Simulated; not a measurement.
# DyO6HSc2, PBE: a self-consistent calculation at fixed positions

Program: an electronic-structure code (development build), plane waves with its own PAW datasets. The cell is a known structure type with other elements put in, at an estimated volume. It was generated, and needn't be a real material.

## Input

Lengths are in Å, energies in eV and positions fractional. Keys for the starting density, mixing and convergence are left out.

```yaml
crystal:
  lattice:
    - [0.0, 3.80014429, 3.80014429]
    - [3.80014429, 0.0, 3.80014429]
    - [3.80014429, 3.80014429, 0.0]
  atoms:
    - { symbol: Dy, position: [0.5, 0.5, 0.5] }
    - { symbol: O, position: [0.75, 0.25, 0.25] }
    - { symbol: O, position: [0.25, 0.75, 0.25] }
    - { symbol: O, position: [0.25, 0.75, 0.75] }
    - { symbol: O, position: [0.75, 0.25, 0.75] }
    - { symbol: O, position: [0.25, 0.25, 0.75] }
    - { symbol: O, position: [0.75, 0.75, 0.25] }
    - { symbol: H, position: [0.0, 0.0, 0.0] }
    - { symbol: Sc, position: [0.25, 0.25, 0.25] }
    - { symbol: Sc, position: [0.75, 0.75, 0.75] }
kpoints:
  mp_grid: { grid: [4, 4, 4], shift: [0.0, 0.0, 0.0] }
magnetization:
  spin_polarized: true
scf:
  occupations: { method: fermi_dirac }
hamiltonian:
  pseudopotentials: { kind: paw }
  xc: pbe
basis:
  ecutwfc: 420
```

## Result

- Free energy: -18295.7253 eV per cell, -1829.5725 eV per atom (its zero depends on the PAW datasets)
- Energy extrapolated to zero smearing: -18295.6564 eV per cell
- Valence electrons: 79
- k-points at the start of the run: 8
- Spin: collinear
- Total spin moment of the cell: about 5.3 μB

Electrons near each atom are the smooth valence density's integral over a sphere (radii in Å: Dy 1.40, O 0.95, H 0.66, Sc 1.40). The spheres may overlap, only waves up to 11 Å⁻¹ are summed, and the values aren't ionic charges. The spin moments are the program's own, from other spheres that don't overlap.

| Atom | Electrons | Spin moment, μB |
|---|---|---|
| Dy 1 | 20.09 | 4.87 |
| O 2 | 5.65 | 0.03 |
| O 3 | 5.65 | 0.03 |
| O 4 | 5.65 | 0.03 |
| O 5 | 5.65 | 0.03 |
| O 6 | 5.65 | 0.03 |
| O 7 | 5.65 | 0.03 |
| H 8 | 0.34 | 0.06 |
| Sc 9 | 9.02 | 0.01 |
| Sc 10 | 9.02 | 0.01 |

Long-wave Fourier components of the smooth valence density, as its integral over the cell times exp(-iG·r), in electrons:

| h k l | d, Å | Re | Im |
|---|---|---|---|
| 0 1 0 | 4.388 | -14.9 | 0.00 |
| 1 0 0 | 4.388 | -14.9 | 0.00 |
| 0 0 1 | 4.388 | -14.9 | 0.00 |
| 1 1 1 | 4.388 | -14.9 | 0.00 |
| 0 1 1 | 3.800 | 10.8 | 0.00 |
| 1 0 1 | 3.800 | 10.8 | 0.00 |
| 1 1 0 | 3.800 | 10.8 | 0.00 |
| 1 -1 0 | 2.687 | 14.8 | 0.00 |
| 0 1 -1 | 2.687 | 14.8 | 0.00 |
| 1 0 -1 | 2.687 | 14.8 | 0.00 |
| 1 2 1 | 2.687 | 14.8 | 0.00 |
| 2 1 1 | 2.687 | 14.8 | 0.00 |
| 1 1 2 | 2.687 | 14.8 | 0.00 |
| 1 2 0 | 2.292 | -9.56 | 0.00 |

This state isn't known to be the ground state. An open f shell has many self-consistent states, and a run often ends in a higher one.
